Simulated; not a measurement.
# Dy2Se2O2Ag2, PBE: a self-consistent calculation at fixed positions

Program: an electronic-structure code (development build), plane waves with its own PAW datasets. The cell is a known structure type with other elements put in, then strained and with its atoms displaced. It was generated, and needn't be a real material.

## Input

Lengths are in Å, energies in eV and positions fractional. Keys for the starting density, mixing and convergence are left out.

```yaml
crystal:
  lattice:
    - [3.983914, -0.047053, -0.005515]
    - [-0.047053, 4.096449, 0.041059]
    - [-0.012289, 0.091497, 9.191386]
  atoms:
    - { symbol: Dy, position: [0.239732, 0.257641, 0.127203] }
    - { symbol: Dy, position: [0.753435, 0.754358, 0.852406] }
    - { symbol: Se, position: [0.23439, 0.262902, 0.717586] }
    - { symbol: Se, position: [0.727333, 0.796128, 0.307192] }
    - { symbol: O, position: [0.738243, 0.258437, 0.000429] }
    - { symbol: O, position: [0.253587, 0.746951, 0.988332] }
    - { symbol: Ag, position: [0.741809, 0.24983, 0.492878] }
    - { symbol: Ag, position: [0.274473, 0.750685, 0.478388] }
kpoints:
  mp_grid: { grid: [5, 5, 2], shift: [0.5, 0.5, 0.5] }
magnetization:
  spin_polarized: false
scf:
  occupations: { method: fermi_dirac }
  lower_state_search: "off"
hamiltonian:
  pseudopotentials: { kind: paw }
  xc: pbe
basis:
  ecutwfc: 420
```

## Result

- Free energy: -48465.6662 eV per cell, -6058.2083 eV per atom (its zero depends on the PAW datasets)
- Energy extrapolated to zero smearing: -48464.8981 eV per cell
- Valence electrons: 122
- k-points at the start of the run: 25
- Spin: not polarised

Electrons near each atom are the smooth valence density's integral over a sphere (radii in Å: Dy 1.40, Se 1.40, O 0.95, Ag 1.40). The spheres may overlap, only waves up to 11 Å⁻¹ are summed, and the values aren't ionic charges.

| Atom | Electrons |
|---|---|
| Dy 1 | 17.83 |
| Dy 2 | 17.81 |
| Se 3 | 14.98 |
| Se 4 | 15.17 |
| O 5 | 5.61 |
| O 6 | 5.60 |
| Ag 7 | 18.10 |
| Ag 8 | 18.17 |

Long-wave Fourier components of the smooth valence density, as its integral over the cell times exp(-iG·r), in electrons:

| h k l | d, Å | Re | Im |
|---|---|---|---|
| 0 0 1 | 9.190 | -8.35 | -0.59 |
| 0 0 2 | 4.595 | 14.4 | 9.27 |
| 0 1 0 | 4.095 | 2.03 | -0.51 |
| 1 0 0 | 3.983 | -2.83 | 0.09 |
| 0 1 1 | 3.768 | 0.42 | -6.44 |
| 0 1 -1 | 3.713 | -3.88 | 0.58 |
| 1 0 -1 | 3.658 | 2.89 | -6.12 |
| 1 0 1 | 3.651 | 4.34 | -0.69 |
| 0 1 2 | 3.088 | -41.6 | 1.81 |
| 0 0 3 | 3.063 | -20.8 | -13.9 |
| 0 1 -2 | 3.027 | 37.2 | -4.90 |
| 1 0 -2 | 3.013 | 30.4 | 1.80 |
| 1 0 2 | 3.006 | -36.1 | -3.35 |
| 1 -1 0 | 2.889 | 11.3 | 8.63 |

This state isn't known to be the ground state.
